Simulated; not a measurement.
# Rh3Sb3Gd3, PBE: a self-consistent calculation at fixed positions

Program: an electronic-structure code (development build), plane waves with its own PAW datasets. The cell is a known structure type with other elements put in, then strained and with its atoms displaced. It was generated, and needn't be a real material.

## Input

Lengths are in Å, energies in eV and positions fractional. Keys for the starting density, mixing and convergence are left out.

```yaml
crystal:
  lattice:
    - [3.84962, 6.59477, 0.10209]
    - [-3.784515, 6.557181, 0.101996]
    - [4.9e-05, 0.060945, 3.858605]
  atoms:
    - { symbol: Rh, position: [0.009787, 4.4e-05, 0.507737] }
    - { symbol: Sb, position: [0.252839, 0.737409, 0.961381] }
    - { symbol: Sb, position: [0.727831, 0.010278, 0.043386] }
    - { symbol: Sb, position: [0.996178, 0.264012, 0.014029] }
    - { symbol: Gd, position: [0.605581, 0.3732, 0.528946] }
    - { symbol: Gd, position: [0.40582, 0.011705, 0.516343] }
    - { symbol: Gd, position: [0.997348, 0.592938, 0.465462] }
    - { symbol: Rh, position: [0.318517, 0.334225, 0.002029] }
    - { symbol: Rh, position: [0.612812, 0.703927, 0.101455] }
kpoints:
  mp_grid: { grid: [3, 3, 5], shift: [0.0, 0.5, 0.0] }
magnetization:
  spin_polarized: false
scf:
  occupations: { method: fermi_dirac }
  lower_state_search: "off"
hamiltonian:
  pseudopotentials: { kind: paw }
  xc: pbe
basis:
  ecutwfc: 420
```

## Result

- Free energy: -66645.1195 eV per cell, -7405.0133 eV per atom (its zero depends on the PAW datasets)
- Energy extrapolated to zero smearing: -66643.8748 eV per cell
- Valence electrons: 150
- k-points at the start of the run: 23
- Spin: not polarised

Electrons near each atom are the smooth valence density's integral over a sphere (radii in Å: Rh 1.40, Sb 1.40, Gd 1.40). The spheres may overlap, only waves up to 11 Å⁻¹ are summed, and the values aren't ionic charges.

| Atom | Electrons |
|---|---|
| Rh 1 | 16.37 |
| Sb 2 | 13.23 |
| Sb 3 | 13.25 |
| Sb 4 | 13.23 |
| Gd 5 | 15.93 |
| Gd 6 | 16.03 |
| Gd 7 | 15.92 |
| Rh 8 | 16.32 |
| Rh 9 | 16.26 |

Long-wave Fourier components of the smooth valence density, as its integral over the cell times exp(-iG·r), in electrons:

| h k l | d, Å | Re | Im |
|---|---|---|---|
| 1 0 0 | 6.630 | -1.42 | -3.56 |
| 0 1 0 | 6.574 | 5.74 | -3.11 |
| 1 1 0 | 6.573 | 0.20 | 1.14 |
| 0 0 1 | 3.857 | 4.07 | -7.58 |
| 1 -1 0 | 3.817 | 3.26 | 1.89 |
| 2 1 0 | 3.817 | 10.4 | 7.08 |
| 1 2 0 | 3.784 | 12.2 | -5.75 |
| 1 1 1 | 3.373 | -9.01 | 9.37 |
| 1 0 1 | 3.357 | 0.41 | -4.20 |
| 0 1 1 | 3.350 | -0.59 | 2.52 |
| 2 0 0 | 3.315 | 14.9 | -6.09 |
| 1 0 -1 | 3.312 | -17.0 | -4.77 |
| 0 1 -1 | 3.304 | -12.8 | -0.89 |
| 0 2 0 | 3.287 | 2.19 | 1.96 |

This state isn't known to be the ground state.
